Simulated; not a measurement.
# Mo2SrPd2, PBE with spin-orbit coupling: a self-consistent calculation at fixed positions

Program: an electronic-structure code (development build), plane waves with its own PAW datasets. The cell is a known structure type with other elements put in, then strained and with its atoms displaced. It was generated, and needn't be a real material.

## Input

Lengths are in Å, energies in eV and positions fractional. Keys for the starting density, mixing and convergence are left out.

```yaml
crystal:
  lattice:
    - [-0.094204, 4.153015, 0.117467]
    - [4.01421, -0.094204, 0.117869]
    - [1.824959, 1.894822, -4.832669]
  atoms:
    - { symbol: Mo, position: [0.377854, 0.366612, 0.254535] }
    - { symbol: Mo, position: [0.626196, 0.628939, 0.744043] }
    - { symbol: Sr, position: [0.998498, 0.006311, 0.002266] }
    - { symbol: Pd, position: [0.753381, 0.246443, 0.49464] }
    - { symbol: Pd, position: [0.251092, 0.746157, 0.495966] }
kpoints:
  mp_grid: { grid: [5, 5, 4], shift: [0.0, 0.5, 0.5] }
magnetization:
  noncollinear: true
  spin_orbit: true
scf:
  occupations: { method: fermi_dirac, width: 0.1357 }
hamiltonian:
  pseudopotentials: { kind: paw_fr }
  xc: pbe
basis:
  ecutwfc: 420
```

## Result

- Free energy: -27403.4278 eV per cell, -5480.6856 eV per atom (its zero depends on the PAW datasets)
- Energy extrapolated to zero smearing: -27403.2628 eV per cell
- Valence electrons: 74
- k-points at the start of the run: 50
- Spin: spinor wavefunctions, with every site's spin moment under 0.01 μB

Electrons near each atom are the smooth valence density's integral over a sphere (radii in Å: Mo 1.40, Sr 1.40, Pd 1.40). The spheres may overlap, only waves up to 11 Å⁻¹ are summed, and the values aren't ionic charges.

| Atom | Electrons |
|---|---|
| Mo 1 | 13.36 |
| Mo 2 | 13.28 |
| Sr 3 | 8.33 |
| Pd 4 | 18.08 |
| Pd 5 | 18.08 |

Long-wave Fourier components of the smooth valence density, as its integral over the cell times exp(-iG·r), in electrons:

| h k l | d, Å | Re | Im |
|---|---|---|---|
| 0 0 1 | 4.938 | -23.7 | -1.00 |
| 1 0 0 | 3.903 | -7.51 | 0.23 |
| 0 1 0 | 3.790 | -7.02 | -0.42 |
| 1 0 1 | 3.746 | -7.03 | 0.08 |
| 0 1 1 | 3.639 | -7.50 | -0.55 |
| 1 -1 0 | 2.953 | -3.12 | 0.67 |
| 1 1 1 | 2.813 | -3.27 | -0.96 |
| 1 0 -1 | 2.653 | 13.4 | -0.07 |
| 0 1 -1 | 2.620 | 13.9 | -0.01 |
| 1 -1 1 | 2.537 | 22.6 | -0.01 |
| 1 1 0 | 2.533 | 23.1 | 0.07 |
| 1 -1 -1 | 2.532 | 23.6 | -1.10 |
| 1 0 2 | 2.509 | 13.0 | -0.10 |
| 0 1 2 | 2.473 | 12.6 | -0.02 |

This state isn't known to be the ground state.
